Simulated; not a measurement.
# B8Ir6Sc2, BLYP: a self-consistent calculation at fixed positions

Program: an electronic-structure code (development build), plane waves with its own PAW datasets. The cell is strained, with displaced atoms. It was generated, and needn't be a real material.

## Input

Lengths are in Å, energies in eV and positions fractional. Keys for the starting density, mixing and convergence are left out.

```yaml
crystal:
  lattice:
    - [7.683088, 0.002189, 0.005661]
    - [-3.839648, 6.669513, 0.000243]
    - [0.002572, 0.001612, 3.491952]
  atoms:
    - { symbol: B, position: [0.394208, 0.452097, 0.240483] }
    - { symbol: B, position: [0.958756, 0.424536, 0.764834] }
    - { symbol: B, position: [0.566885, 0.955941, 0.232195] }
    - { symbol: B, position: [0.623044, 0.543581, 0.741362] }
    - { symbol: B, position: [0.046009, 0.595674, 0.29072] }
    - { symbol: B, position: [0.480611, 0.05001, 0.753879] }
    - { symbol: Ir, position: [0.060649, 0.32168, 0.217623] }
    - { symbol: Ir, position: [0.740224, 0.06153, 0.743421] }
    - { symbol: Ir, position: [0.669555, 0.744677, 0.230095] }
    - { symbol: Ir, position: [0.931487, 0.675952, 0.74397] }
    - { symbol: Ir, position: [0.253467, 0.924675, 0.256929] }
    - { symbol: Ir, position: [0.336284, 0.230176, 0.759602] }
    - { symbol: Sc, position: [0.675342, 0.325134, 0.234285] }
    - { symbol: Sc, position: [0.332738, 0.680107, 0.754903] }
    - { symbol: B, position: [0.006241, 0.98134, 0.963393] }
    - { symbol: B, position: [0.009748, 0.00516, 0.494564] }
kpoints:
  mp_grid: { grid: [3, 3, 5], shift: [0.0, 0.0, 0.0] }
magnetization:
  spin_polarized: false
scf:
  occupations: { method: fermi_dirac }
  lower_state_search: "off"
hamiltonian:
  pseudopotentials: { kind: paw }
  xc: blyp
basis:
  ecutwfc: 420
```

## Result

- Free energy: -77304.5321 eV per cell, -4831.5333 eV per atom (its zero depends on the PAW datasets)
- Energy extrapolated to zero smearing: -77304.4796 eV per cell
- Valence electrons: 148
- k-points at the start of the run: 23
- Spin: not polarised

Electrons near each atom are the smooth valence density's integral over a sphere (radii in Å: B 1.15, Ir 1.40, Sc 1.40). The spheres may overlap, only waves up to 11 Å⁻¹ are summed, and the values aren't ionic charges.

| Atom | Electrons |
|---|---|
| B 1 | 2.87 |
| B 2 | 3.21 |
| B 3 | 3.31 |
| B 4 | 3.05 |
| B 5 | 3.23 |
| B 6 | 3.34 |
| Ir 7 | 16.25 |
| Ir 8 | 16.54 |
| Ir 9 | 16.32 |
| Ir 10 | 16.57 |
| Ir 11 | 16.31 |
| Ir 12 | 16.23 |
| Sc 13 | 9.83 |
| Sc 14 | 9.78 |
| B 15 | 3.17 |
| B 16 | 3.10 |

Long-wave Fourier components of the smooth valence density, as its integral over the cell times exp(-iG·r), in electrons:

| h k l | d, Å | Re | Im |
|---|---|---|---|
| 0 1 0 | 6.671 | 7.68 | 1.66 |
| 1 0 0 | 6.660 | 3.50 | 1.76 |
| 1 -1 0 | 6.656 | -0.67 | -2.54 |
| 1 1 0 | 3.850 | -16.1 | -1.27 |
| 1 -2 0 | 3.848 | -11.1 | -0.93 |
| 2 -1 0 | 3.841 | -18.2 | 1.23 |
| 0 0 1 | 3.492 | 3.89 | 0.72 |
| 0 2 0 | 3.335 | -19.2 | -2.03 |
| 2 0 0 | 3.330 | -16.3 | -0.66 |
| 2 -2 0 | 3.328 | -20.8 | -2.83 |
| 0 1 1 | 3.095 | -1.03 | 0.04 |
| 1 0 1 | 3.095 | -1.57 | -0.56 |
| 1 -1 1 | 3.093 | 5.97 | 2.22 |
| 0 1 -1 | 3.092 | -2.09 | -4.19 |

This state isn't known to be the ground state.
